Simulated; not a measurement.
# Ge2Os3Lu, r2SCAN: a self-consistent calculation at fixed positions

Program: an electronic-structure code (development build), plane waves with its own PAW datasets. The cell is a known structure type with other elements put in, at an estimated volume. It was generated, and needn't be a real material.

## Input

Lengths are in Å, energies in eV and positions fractional. Keys for the starting density, mixing and convergence are left out.

```yaml
crystal:
  lattice:
    - [5.986767, 0.0, 0.0]
    - [-2.993383, 5.184693, 0.0]
    - [0.0, 0.0, 3.362686]
  atoms:
    - { symbol: Ge, position: [0.3333, 0.6667, 0.0] }
    - { symbol: Ge, position: [0.6666, 0.3333, 0.0] }
    - { symbol: Os, position: [0.5, 0.0, 0.5] }
    - { symbol: Os, position: [0.5, 0.5, 0.5] }
    - { symbol: Os, position: [0.0, 0.5, 0.5] }
    - { symbol: Lu, position: [0.0, 0.0, 0.0] }
kpoints:
  mp_grid: { grid: [4, 4, 5], shift: [0.0, 0.0, 0.0] }
magnetization:
  spin_polarized: false
scf:
  occupations: { method: fermi_dirac, width: 0.1052 }
  lower_state_search: "off"
hamiltonian:
  pseudopotentials: { kind: paw }
  xc: r2scan
basis:
  ecutwfc: 500
```

## Result

- Free energy: -57541.6110 eV per cell, -9590.2685 eV per atom (its zero depends on the PAW datasets)
- Energy extrapolated to zero smearing: -57541.5442 eV per cell
- Valence electrons: 101
- k-points at the start of the run: 21
- Spin: not polarised

Electrons near each atom are the smooth valence density's integral over a sphere (radii in Å: Ge 1.40, Os 1.40, Lu 1.40). The spheres may overlap, only waves up to 11 Å⁻¹ are summed, and the values aren't ionic charges.

| Atom | Electrons |
|---|---|
| Ge 1 | 13.93 |
| Ge 2 | 13.93 |
| Os 3 | 15.05 |
| Os 4 | 15.05 |
| Os 5 | 15.05 |
| Lu 6 | 22.60 |

Long-wave Fourier components of the smooth valence density, as its integral over the cell times exp(-iG·r), in electrons:

| h k l | d, Å | Re | Im |
|---|---|---|---|
| 0 1 0 | 5.185 | -3.72 | 0.00 |
| 1 0 0 | 5.185 | -3.72 | 0.00 |
| 1 -1 0 | 5.185 | -3.72 | 0.00 |
| 0 0 1 | 3.363 | 8.17 | 0.00 |
| 1 1 0 | 2.993 | 27.1 | 0.01 |
| 1 -2 0 | 2.993 | 27.1 | 0.01 |
| 2 -1 0 | 2.993 | 27.1 | 0.01 |
| 0 1 1 | 2.821 | 15.6 | 0.00 |
| 0 1 -1 | 2.821 | 15.6 | 0.00 |
| 1 0 1 | 2.821 | 15.6 | 0.00 |
| 1 0 -1 | 2.821 | 15.6 | 0.00 |
| 1 -1 1 | 2.821 | 15.6 | 0.00 |
| 1 -1 -1 | 2.821 | 15.6 | 0.00 |
| 0 2 0 | 2.592 | 29.7 | 0.00 |

This state isn't known to be the ground state.
